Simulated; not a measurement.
# LaSiAl2Ru2, a composed functional: a self-consistent calculation at fixed positions

Program: an electronic-structure code (development build), plane waves with its own PAW datasets. The cell is a known structure type with other elements put in, at an estimated volume. It was generated, and needn't be a real material.

## Input

Lengths are in Å, energies in eV and positions fractional. Keys for the starting density, mixing and convergence are left out.

```yaml
crystal:
  lattice:
    - [4.339172, 0.0, 0.0]
    - [0.0, 4.339172, 0.0]
    - [0.0, 0.0, 5.834308]
  atoms:
    - { symbol: La, position: [0.0, 0.0, 0.5] }
    - { symbol: Si, position: [0.0, 0.0, 0.0] }
    - { symbol: Al, position: [0.5, 0.5, 0.2537] }
    - { symbol: Al, position: [0.5, 0.5, 0.7463] }
    - { symbol: Ru, position: [0.0, 0.5, 0.0] }
    - { symbol: Ru, position: [0.5, 0.0, 0.0] }
kpoints:
  mp_grid: { grid: [4, 4, 3], shift: [0.0, 0.0, 0.5] }
magnetization:
  spin_polarized: false
scf:
  occupations: { method: fermi_dirac }
  lower_state_search: "off"
hamiltonian:
  pseudopotentials: { kind: paw }
  xc: { exchange: b88, correlation: pbe }
basis:
  ecutwfc: 420
```

## Result

- Free energy: -19786.2447 eV per cell, -3297.7074 eV per atom (its zero depends on the PAW datasets)
- Energy extrapolated to zero smearing: -19786.1967 eV per cell
- Valence electrons: 53
- k-points at the start of the run: 12
- Spin: not polarised

Electrons near each atom are the smooth valence density's integral over a sphere (radii in Å: La 1.40, Si 1.40, Al 1.40, Ru 1.40). The spheres may overlap, only waves up to 11 Å⁻¹ are summed, and the values aren't ionic charges.

| Atom | Electrons |
|---|---|
| La 1 | 8.23 |
| Si 2 | 4.86 |
| Al 3 | 2.19 |
| Al 4 | 2.19 |
| Ru 5 | 15.59 |
| Ru 6 | 15.59 |

Long-wave Fourier components of the smooth valence density, as its integral over the cell times exp(-iG·r), in electrons:

| h k l | d, Å | Re | Im |
|---|---|---|---|
| 0 0 1 | 5.834 | 22.5 | 0.00 |
| 0 1 0 | 4.339 | 5.93 | 0.00 |
| 1 0 0 | 4.339 | 5.93 | 0.00 |
| 0 1 1 | 3.482 | -3.39 | 0.00 |
| 0 1 -1 | 3.482 | -3.39 | 0.00 |
| 1 0 1 | 3.482 | -3.39 | 0.00 |
| 1 0 -1 | 3.482 | -3.39 | 0.00 |
| 1 1 0 | 3.068 | -13.5 | 0.00 |
| 1 -1 0 | 3.068 | -13.5 | 0.00 |
| 0 0 2 | 2.917 | 22.6 | 0.00 |
| 1 1 1 | 2.716 | -20.0 | 0.00 |
| 1 1 -1 | 2.716 | -20.0 | 0.00 |
| 1 -1 1 | 2.716 | -20.0 | 0.00 |
| 1 -1 -1 | 2.716 | -20.0 | 0.00 |

This state isn't known to be the ground state.
